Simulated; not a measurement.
# NF3, a composed functional: a self-consistent calculation at fixed positions

Program: an electronic-structure code (development build), plane waves with its own PAW datasets. The system is an isolated atom, molecule or cluster in a periodic box.

## Input

Lengths are in Å, energies in eV and positions fractional. Keys for the starting density, mixing and convergence are left out.

```yaml
crystal:
  lattice:
    - [11.941334, 0.0, 0.0]
    - [0.0, 12.31889, 0.0]
    - [0.0, 0.0, 12.81656]
  atoms:
    - { symbol: "N", position: [0.460783216, 0.500133311, 0.500891729] }
    - { symbol: F, position: [0.484653069, 0.441314374, 0.578121272] }
    - { symbol: F, position: [0.547200138, 0.561077808, 0.481699929] }
    - { symbol: F, position: [0.452799862, 0.438922192, 0.421878728] }
kpoints:
  mp_grid: { grid: [1, 1, 1], shift: [0.0, 0.0, 0.0] }
magnetization:
  spin_polarized: false
scf:
  occupations: { method: fermi_dirac, width: 0.0608 }
  lower_state_search: "off"
hamiltonian:
  pseudopotentials: { kind: paw }
  xc:
    exchange: { pbe: { weight: 1.0, kappa: 1.252, mu: 0.2155 } }
    correlation: pbe
basis:
  ecutwfc: 420
```

## Result

- Free energy: -2806.1460 eV per cell, -701.5365 eV per atom (its zero depends on the PAW datasets)
- Energy extrapolated to zero smearing: -2806.1460 eV per cell
- Valence electrons: 26
- k-points at the start of the run: 1
- Spin: not polarised

Electrons near each atom are the smooth valence density's integral over a sphere (radii in Å: N 1.02, F 0.96). The spheres may overlap, only waves up to 11 Å⁻¹ are summed, and the values aren't ionic charges.

| Atom | Electrons |
|---|---|
| N 1 | 6.73 |
| F 2 | 6.99 |
| F 3 | 6.93 |
| F 4 | 6.98 |

Long-wave Fourier components of the smooth valence density, as its integral over the cell times exp(-iG·r), in electrons:

| h k l | d, Å | Re | Im |
|---|---|---|---|
| 0 0 1 | 12.817 | -23.8 | -0.77 |
| 0 1 0 | 12.319 | -24.0 | -2.44 |
| 1 0 0 | 11.941 | -24.6 | -1.85 |
| 0 1 1 | 8.882 | 22.3 | 2.51 |
| 0 1 -1 | 8.882 | 21.8 | 1.15 |
| 1 0 1 | 8.737 | 22.2 | 2.11 |
| 1 0 -1 | 8.737 | 23.0 | 0.92 |
| 1 1 0 | 8.574 | 21.0 | 4.15 |
| 1 -1 0 | 8.574 | 24.5 | -0.63 |
| 1 1 1 | 7.127 | -19.2 | -3.46 |
| 1 1 -1 | 7.127 | -19.4 | -3.05 |
| 1 -1 1 | 7.127 | -21.8 | -0.49 |
| 1 -1 -1 | 7.127 | -23.0 | 1.20 |
| 0 0 2 | 6.408 | 18.1 | 1.45 |

This state isn't known to be the ground state.
